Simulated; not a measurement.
# ZnP2K4, PBE0: a self-consistent calculation at fixed positions

Program: an electronic-structure code (development build), plane waves with its own PAW datasets. The cell is strained, with displaced atoms. It was generated, and needn't be a real material.

## Input

Lengths are in Å, energies in eV and positions fractional. Keys for the starting density, mixing and convergence are left out.

```yaml
crystal:
  lattice:
    - [5.795122, -0.006986, 0.004795]
    - [-2.903611, 5.001891, -0.007585]
    - [0.011399, -3.341462, 8.85238]
  atoms:
    - { symbol: Zn, position: [0.999442, 0.015775, 0.014693] }
    - { symbol: P, position: [0.039789, 0.154639, 0.230839] }
    - { symbol: P, position: [0.989287, 0.933513, 0.749042] }
    - { symbol: K, position: [0.311809, 0.695639, 0.158685] }
    - { symbol: K, position: [0.564541, 0.197309, 0.846287] }
    - { symbol: K, position: [0.219458, 0.427369, 0.64268] }
    - { symbol: K, position: [0.845544, 0.609926, 0.368155] }
kpoints:
  mp_grid: { grid: [2, 3, 1], shift: [0, 0, 0] }
magnetization:
  spin_polarized: false
scf:
  occupations: { method: fermi_dirac }
hamiltonian:
  pseudopotentials: { kind: paw }
  xc: pbe0
basis:
  ecutwfc: 420
```

## Result

The hybrid ran on the mesh above. Its free energy and density were then corrected to a 4×4×2 mesh, by adding the change that a PBE run showed between the two meshes.

- Free energy: -10988.7908 eV per cell, -1569.8273 eV per atom (its zero depends on the PAW datasets)
- Valence electrons: 58
- k-points at the start of the run: 4
- Spin: not polarised

Electrons near each atom are the smooth valence density's integral over a sphere (radii in Å: Zn 1.40, P 1.39, K 1.40). The spheres may overlap, only waves up to 11 Å⁻¹ are summed, and the values aren't ionic charges.

| Atom | Electrons |
|---|---|
| Zn 1 | 11.69 |
| P 2 | 4.79 |
| P 3 | 4.35 |
| K 4 | 7.85 |
| K 5 | 7.86 |
| K 6 | 7.83 |
| K 7 | 7.82 |

Long-wave Fourier components of the smooth valence density, as its integral over the cell times exp(-iG·r), in electrons:

| h k l | d, Å | Re | Im |
|---|---|---|---|
| 0 0 1 | 8.849 | 10.4 | -0.71 |
| 1 -1 0 | 4.929 | 9.31 | 1.55 |
| 1 0 0 | 4.922 | 14.0 | -5.35 |
| 0 1 -1 | 4.914 | 6.25 | -5.92 |
| 1 -1 1 | 4.698 | 5.06 | 2.58 |
| 1 0 -1 | 4.685 | 1.47 | 3.95 |
| 0 1 0 | 4.675 | 4.09 | -1.25 |
| 0 0 2 | 4.424 | -4.27 | -2.47 |
| 1 0 1 | 3.998 | 2.99 | -6.63 |
| 1 -1 -1 | 3.998 | 2.28 | 0.29 |
| 0 1 -2 | 3.997 | 3.14 | -2.03 |
| 1 -1 2 | 3.652 | 27.0 | -3.53 |
| 1 0 -2 | 3.643 | 24.0 | 5.90 |
| 0 1 1 | 3.636 | 26.3 | 0.15 |

This state isn't known to be the ground state.
